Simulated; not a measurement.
# PtNi, a composed functional: a self-consistent calculation at fixed positions

Program: an electronic-structure code (development build), plane waves with its own PAW datasets. The cell is a known structure type with other elements put in, at an estimated volume. It was generated, and needn't be a real material.

## Input

Lengths are in Å, energies in eV and positions fractional. Keys for the starting density, mixing and convergence are left out.

```yaml
crystal:
  lattice:
    - [2.718045, 0.0, 0.0]
    - [0.0, 2.718045, 0.0]
    - [0.0, 0.0, 3.721024]
  atoms:
    - { symbol: Pt, position: [0.5, 0.5, 0.5] }
    - { symbol: Ni, position: [0.0, 0.0, 0.0] }
kpoints:
  mp_grid: { grid: [7, 7, 5], shift: [0.0, 0.0, 0.0] }
magnetization:
  spin_polarized: false
scf:
  occupations: { method: fermi_dirac, width: 0.0511 }
  lower_state_search: "off"
hamiltonian:
  pseudopotentials: { kind: paw }
  xc:
    exchange: { pbe: { weight: 1.0, kappa: 0.928, mu: 0.28 } }
    correlation: { pbe: { weight: 1.0, beta: 0.0384 } }
basis:
  ecutwfc: 420
```

## Result

- Free energy: -18516.3235 eV per cell, -9258.1618 eV per atom (its zero depends on the PAW datasets)
- Energy extrapolated to zero smearing: -18516.3038 eV per cell
- Valence electrons: 36
- k-points at the start of the run: 30
- Spin: not polarised

Electrons near each atom are the smooth valence density's integral over a sphere (radii in Å: Pt 1.40, Ni 1.38). The spheres may overlap, only waves up to 11 Å⁻¹ are summed, and the values aren't ionic charges.

| Atom | Electrons |
|---|---|
| Pt 1 | 17.15 |
| Ni 2 | 17.69 |

Long-wave Fourier components of the smooth valence density, as its integral over the cell times exp(-iG·r), in electrons:

| h k l | d, Å | Re | Im |
|---|---|---|---|
| 0 0 1 | 3.721 | 2.06 | 0.00 |
| 0 1 0 | 2.718 | 3.11 | 0.00 |
| 1 0 0 | 2.718 | 3.11 | 0.00 |
| 0 1 1 | 2.195 | 18.7 | 0.00 |
| 0 1 -1 | 2.195 | 18.7 | 0.00 |
| 1 0 1 | 2.195 | 18.7 | 0.00 |
| 1 0 -1 | 2.195 | 18.7 | 0.00 |
| 1 1 0 | 1.922 | 16.1 | 0.00 |
| 1 -1 0 | 1.922 | 16.1 | 0.00 |
| 0 0 2 | 1.861 | 15.4 | 0.00 |
| 1 1 1 | 1.708 | 4.42 | 0.00 |
| 1 1 -1 | 1.708 | 4.42 | 0.00 |
| 1 -1 1 | 1.708 | 4.42 | 0.00 |
| 1 -1 -1 | 1.708 | 4.42 | 0.00 |

This state isn't known to be the ground state.
